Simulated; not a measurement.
# Yb2Si2O7, r2SCAN: a self-consistent calculation at fixed positions

Program: an electronic-structure code (development build), plane waves with its own PAW datasets. The cell matches entry 9011104 of the Crystallography Open Database, at 0.978 times its volume per atom.

## Input

Lengths are in Å, energies in eV and positions fractional. Keys for the starting density, mixing and convergence are left out.

```yaml
crystal:
  lattice:
    - [3.376087, 4.404995, 0.0]
    - [3.376087, -4.404995, 0.0]
    - [0.980207, 0.0, -4.564488]
  atoms:
    - { symbol: Yb, position: [0.30687, 0.69313, 0.0] }
    - { symbol: Yb, position: [0.69313, 0.30687, 0.0] }
    - { symbol: Si, position: [0.2189, 0.2189, 0.5875] }
    - { symbol: Si, position: [0.7811, 0.7811, 0.4125] }
    - { symbol: O, position: [0.0, 0.0, 0.5] }
    - { symbol: O, position: [0.3831, 0.3831, 0.2849] }
    - { symbol: O, position: [0.6169, 0.6169, 0.7151] }
    - { symbol: O, position: [0.3865, 0.0857, 0.7803] }
    - { symbol: O, position: [0.9143, 0.6135, 0.2197] }
    - { symbol: O, position: [0.6135, 0.9143, 0.2197] }
    - { symbol: O, position: [0.0857, 0.3865, 0.7803] }
kpoints:
  mp_grid: { grid: [4, 4, 4], shift: [0.0, 0.0, 0.5] }
magnetization:
  spin_polarized: false
scf:
  occupations: { method: fermi_dirac, width: 0.0419 }
  lower_state_search: standard
hamiltonian:
  pseudopotentials: { kind: paw }
  xc: r2scan
basis:
  ecutwfc: 500
```

## Result

- Free energy: -32886.6070 eV per cell, -2989.6915 eV per atom (its zero depends on the PAW datasets)
- Energy extrapolated to zero smearing: -32886.5509 eV per cell
- Valence electrons: 98
- k-points at the start of the run: 20
- Spin: not polarised

Electrons near each atom are the smooth valence density's integral over a sphere (radii in Å: Yb 1.40, Si 1.40, O 0.95). The spheres may overlap, only waves up to 11 Å⁻¹ are summed, and the values aren't ionic charges.

| Atom | Electrons |
|---|---|
| Yb 1 | 22.16 |
| Yb 2 | 22.16 |
| Si 3 | 7.48 |
| Si 4 | 7.48 |
| O 5 | 6.03 |
| O 6 | 5.94 |
| O 7 | 5.94 |
| O 8 | 5.91 |
| O 9 | 5.91 |
| O 10 | 5.91 |
| O 11 | 5.91 |

Long-wave Fourier components of the smooth valence density, as its integral over the cell times exp(-iG·r), in electrons:

| h k l | d, Å | Re | Im |
|---|---|---|---|
| 0 1 0 | 5.283 | -15.1 | 0.00 |
| 1 0 0 | 5.283 | -15.1 | 0.00 |
| 0 0 1 | 4.564 | 32.3 | 0.00 |
| 1 -1 0 | 4.405 | -16.0 | 0.00 |
| 0 1 1 | 3.783 | -9.98 | 0.00 |
| 1 0 1 | 3.783 | -9.98 | 0.00 |
| 1 1 0 | 3.301 | 18.9 | 0.00 |
| 0 1 -1 | 3.198 | -21.0 | 0.00 |
| 1 0 -1 | 3.198 | -21.0 | 0.00 |
| 1 -1 1 | 3.170 | -35.1 | 0.00 |
| 1 -1 -1 | 3.170 | -35.1 | 0.00 |
| 1 1 1 | 2.989 | 38.2 | 0.00 |
| 1 -2 0 | 2.683 | 23.5 | 0.00 |
| 2 -1 0 | 2.683 | 23.5 | 0.00 |

This state isn't known to be the ground state.
